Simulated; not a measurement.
# Te2Ge2Hf2, PBE with spin-orbit coupling: a self-consistent calculation at fixed positions

Program: an electronic-structure code (development build), plane waves with its own PAW datasets. The cell is a known structure type with other elements put in, at an estimated volume. It was generated, and needn't be a real material.

## Input

Lengths are in Å, energies in eV and positions fractional. Keys for the starting density, mixing and convergence are left out.

```yaml
crystal:
  lattice:
    - [3.788547, 0.0, 0.0]
    - [0.0, 3.788547, 0.0]
    - [0.0, 0.0, 8.418994]
  atoms:
    - { symbol: Te, position: [0.0, 0.5, 0.618] }
    - { symbol: Te, position: [0.5, 0.0, 0.382] }
    - { symbol: Ge, position: [0.0, 0.0, 0.0] }
    - { symbol: Ge, position: [0.5, 0.5, 0.0] }
    - { symbol: Hf, position: [0.0, 0.5, 0.267] }
    - { symbol: Hf, position: [0.5, 0.0, 0.733] }
kpoints:
  mp_grid: { grid: [5, 5, 2], shift: [0.5, 0.5, 0.5] }
magnetization:
  noncollinear: true
  spin_orbit: true
scf:
  occupations: { method: gaussian, width: 0.0158 }
hamiltonian:
  pseudopotentials: { kind: paw_fr }
  xc: pbe
basis:
  ecutwfc: 420
```

## Result

- Free energy: -54038.7606 eV per cell, -9006.4601 eV per atom (its zero depends on the PAW datasets)
- Energy extrapolated to zero smearing: -54038.7606 eV per cell
- Valence electrons: 112
- k-points at the start of the run: 6
- Spin: spinor wavefunctions, with every site's spin moment under 0.01 μB

Electrons near each atom are the smooth valence density's integral over a sphere (radii in Å: Te 1.40, Ge 1.40, Hf 1.40). The spheres may overlap, only waves up to 11 Å⁻¹ are summed, and the values aren't ionic charges.

| Atom | Electrons |
|---|---|
| Te 1 | 14.42 |
| Te 2 | 14.42 |
| Ge 3 | 13.08 |
| Ge 4 | 13.08 |
| Hf 5 | 24.04 |
| Hf 6 | 24.04 |

Long-wave Fourier components of the smooth valence density, as its integral over the cell times exp(-iG·r), in electrons:

| h k l | d, Å | Re | Im |
|---|---|---|---|
| 0 0 1 | 8.419 | -0.52 | 0.00 |
| 0 0 2 | 4.210 | -15.8 | 0.00 |
| 0 1 1 | 3.455 | 0.00 | 23.4 |
| 0 1 -1 | 3.455 | 0.00 | -23.4 |
| 1 0 1 | 3.455 | 0.00 | -23.4 |
| 1 0 -1 | 3.455 | 0.00 | 23.4 |
| 0 1 2 | 2.816 | 0.00 | 10.6 |
| 0 1 -2 | 2.816 | 0.00 | -10.6 |
| 1 0 2 | 2.816 | 0.00 | -10.6 |
| 1 0 -2 | 2.816 | 0.00 | 10.6 |
| 0 0 3 | 2.806 | 39.7 | 0.00 |
| 1 1 0 | 2.679 | -30.9 | 0.00 |
| 1 -1 0 | 2.679 | -30.9 | 0.00 |
| 1 1 1 | 2.553 | 32.7 | 0.00 |

This state isn't known to be the ground state.
